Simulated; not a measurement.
# Pb2, a composed functional: a self-consistent calculation at fixed positions

Program: an electronic-structure code (development build), plane waves with its own PAW datasets. The system is an isolated atom, molecule or cluster in a periodic box.

## Input

Lengths are in Å, energies in eV and positions fractional. Keys for the starting density, mixing and convergence are left out.

```yaml
crystal:
  lattice:
    - [9.973663, 0.0, 0.0]
    - [0.0, 10.154574, 0.0]
    - [0.0, 0.0, 14.221925]
  atoms:
    - { symbol: Pb, position: [0.210658, 0.63097, 0.869131] }
    - { symbol: Pb, position: [0.281401, 0.532041, 0.085413] }
kpoints:
  mp_grid: { grid: [1, 1, 1], shift: [0.0, 0.0, 0.0] }
magnetization:
  spin_polarized: false
scf:
  occupations: { method: fermi_dirac }
  lower_state_search: "off"
hamiltonian:
  pseudopotentials: { kind: paw }
  xc: { exchange: b88, correlation: none }
basis:
  ecutwfc: 420
```

## Result

- Free energy: -23623.6577 eV per cell, -11811.8288 eV per atom (its zero depends on the PAW datasets)
- Energy extrapolated to zero smearing: -23623.4996 eV per cell
- Valence electrons: 28
- k-points at the start of the run: 1
- Spin: not polarised

Electrons near each atom are the smooth valence density's integral over a sphere (radii in Å: Pb 1.40). The spheres may overlap, only waves up to 11 Å⁻¹ are summed, and the values aren't ionic charges.

| Atom | Electrons |
|---|---|
| Pb 1 | 11.82 |
| Pb 2 | 11.82 |

Long-wave Fourier components of the smooth valence density, as its integral over the cell times exp(-iG·r), in electrons:

| h k l | d, Å | Re | Im |
|---|---|---|---|
| 0 0 1 | 14.222 | 20.8 | 2.99 |
| 0 1 0 | 10.155 | -21.7 | 12.2 |
| 1 0 0 | 9.974 | 0.63 | -25.4 |
| 0 1 1 | 8.264 | -22.0 | 8.50 |
| 0 1 -1 | 8.264 | -11.0 | 8.43 |
| 1 0 1 | 8.166 | 2.61 | -15.4 |
| 1 0 -1 | 8.166 | -2.66 | -22.4 |
| 1 1 0 | 7.115 | 11.4 | 21.5 |
| 1 -1 0 | 7.115 | -10.8 | 18.1 |
| 0 0 2 | 7.111 | 4.96 | 1.46 |
| 1 1 1 | 6.364 | 6.63 | 18.5 |
| 1 1 -1 | 6.364 | 10.0 | 13.7 |
| 1 -1 1 | 6.364 | -5.21 | 6.45 |
| 1 -1 -1 | 6.364 | -9.00 | 21.6 |

This state isn't known to be the ground state.
